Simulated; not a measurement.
# LaRbO2, PBE0 with spin-orbit coupling: a self-consistent calculation at fixed positions

Program: an electronic-structure code (development build), plane waves with its own PAW datasets. The cell matches entry 1534328 of the Crystallography Open Database, at 1.003 times its volume per atom.

## Input

Lengths are in Å, energies in eV and positions fractional. Keys for the starting density, mixing and convergence are left out.

```yaml
crystal:
  lattice:
    - [3.742729, 0.0, 0.0]
    - [-1.871364, 3.241299, 0.0]
    - [0.0, -2.160863, 6.553199]
  atoms:
    - { symbol: La, position: [0.5, 0.0, 0.5] }
    - { symbol: Rb, position: [0.0, 0.0, 0.0] }
    - { symbol: O, position: [0.22, 0.44, 0.66] }
    - { symbol: O, position: [0.78, 0.56, 0.34] }
kpoints:
  mp_grid: { grid: [3, 4, 2], shift: [0, 0, 0] }
magnetization:
  noncollinear: true
  spin_orbit: true
scf:
  occupations: { method: methfessel_paxton, width: 0.044 }
hamiltonian:
  pseudopotentials: { kind: paw_fr }
  xc: pbe0
basis:
  ecutwfc: 420
```

## Result

The hybrid ran on the mesh above. Its free energy and density were then corrected to a 6×6×3 mesh, by adding the change that a PBE run showed between the two meshes.

- Free energy: -10660.6575 eV per cell, -2665.1644 eV per atom (its zero depends on the PAW datasets)
- Valence electrons: 32
- Spin: spinor wavefunctions, with every site's spin moment under 0.01 μB

Electrons near each atom are the smooth valence density's integral over a sphere (radii in Å: La 1.40, Rb 1.40, O 0.95). The spheres may overlap, only waves up to 11 Å⁻¹ are summed, and the values aren't ionic charges.

| Atom | Electrons |
|---|---|
| La 1 | 8.31 |
| Rb 2 | 7.48 |
| O 3 | 5.69 |
| O 4 | 5.69 |

Long-wave Fourier components of the smooth valence density, as its integral over the cell times exp(-iG·r), in electrons:

| h k l | d, Å | Re | Im |
|---|---|---|---|
| 0 0 1 | 6.553 | -7.58 | 0.00 |
| 0 0 2 | 3.277 | 5.04 | 0.00 |
| 1 -1 0 | 3.198 | 1.87 | 0.00 |
| 1 0 0 | 3.198 | 1.87 | 0.00 |
| 0 1 -1 | 3.198 | 1.87 | 0.00 |
| 1 -1 1 | 3.078 | -0.24 | 0.00 |
| 0 1 0 | 3.078 | -0.24 | 0.00 |
| 1 0 -1 | 3.078 | -0.24 | 0.00 |
| 1 -1 -1 | 2.706 | 13.3 | 0.00 |
| 0 1 -2 | 2.706 | 13.3 | 0.00 |
| 1 0 1 | 2.706 | 13.3 | 0.00 |
| 0 1 1 | 2.501 | 6.66 | 0.00 |
| 1 0 -2 | 2.501 | 6.66 | 0.00 |
| 1 -1 2 | 2.501 | 6.66 | 0.00 |

This state isn't known to be the ground state.
